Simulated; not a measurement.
# I2Br4Cs2Pd, PBE: a self-consistent calculation at fixed positions

Program: an electronic-structure code (development build), plane waves with its own PAW datasets. The cell is a known structure type with other elements put in, at an estimated volume. It was generated, and needn't be a real material.

## Input

Lengths are in Å, energies in eV and positions fractional. Keys for the starting density, mixing and convergence are left out.

```yaml
crystal:
  lattice:
    - [-4.216733, 4.216733, 4.653857]
    - [4.216733, -4.216733, 4.653857]
    - [4.216733, 4.216733, -4.653857]
  atoms:
    - { symbol: I, position: [0.34743, 0.34743, 0.0] }
    - { symbol: I, position: [0.65257, 0.65257, 0.0] }
    - { symbol: Br, position: [0.1997, 0.1997, 0.3994] }
    - { symbol: Br, position: [0.1997, 0.8003, 0.0] }
    - { symbol: Br, position: [0.8003, 0.8003, 0.6006] }
    - { symbol: Br, position: [0.8003, 0.1997, 0.0] }
    - { symbol: Cs, position: [0.75, 0.25, 0.5] }
    - { symbol: Cs, position: [0.25, 0.75, 0.5] }
    - { symbol: Pd, position: [0.0, 0.0, 0.0] }
kpoints:
  mp_grid: { grid: [3, 3, 3], shift: [0.0, 0.0, 0.0] }
magnetization:
  spin_polarized: false
scf:
  occupations: { method: fermi_dirac }
  lower_state_search: "off"
hamiltonian:
  pseudopotentials: { kind: paw }
  xc: pbe
basis:
  ecutwfc: 420
```

## Result

- Free energy: -44481.3807 eV per cell, -4942.3756 eV per atom (its zero depends on the PAW datasets)
- Energy extrapolated to zero smearing: -44481.3756 eV per cell
- Valence electrons: 98
- k-points at the start of the run: 6
- Spin: not polarised

Electrons near each atom are the smooth valence density's integral over a sphere (radii in Å: I 1.40, Br 1.40, Cs 1.40, Pd 1.40). The spheres may overlap, only waves up to 11 Å⁻¹ are summed, and the values aren't ionic charges.

| Atom | Electrons |
|---|---|
| I 1 | 15.00 |
| I 2 | 15.00 |
| Br 3 | 6.14 |
| Br 4 | 6.14 |
| Br 5 | 6.14 |
| Br 6 | 6.14 |
| Cs 7 | 6.68 |
| Cs 8 | 6.68 |
| Pd 9 | 17.48 |

Long-wave Fourier components of the smooth valence density, as its integral over the cell times exp(-iG·r), in electrons:

| h k l | d, Å | Re | Im |
|---|---|---|---|
| 0 1 0 | 6.250 | 6.21 | 0.00 |
| 0 1 -1 | 6.250 | 6.21 | 0.00 |
| 1 0 0 | 6.250 | 6.21 | 0.00 |
| 1 0 -1 | 6.250 | 6.21 | 0.00 |
| 0 0 1 | 5.963 | 34.2 | 0.00 |
| 1 -1 0 | 5.963 | 34.2 | 0.00 |
| 1 1 -1 | 4.654 | 14.2 | 0.00 |
| 1 -1 1 | 4.217 | 34.7 | 0.00 |
| 1 -1 -1 | 4.217 | 34.7 | 0.00 |
| 0 2 -1 | 3.669 | 15.0 | 0.00 |
| 1 1 0 | 3.669 | 15.0 | 0.00 |
| 1 1 -2 | 3.669 | 15.0 | 0.00 |
| 2 0 -1 | 3.669 | 15.0 | 0.00 |
| 0 1 1 | 3.495 | -3.90 | 0.00 |

This state isn't known to be the ground state.
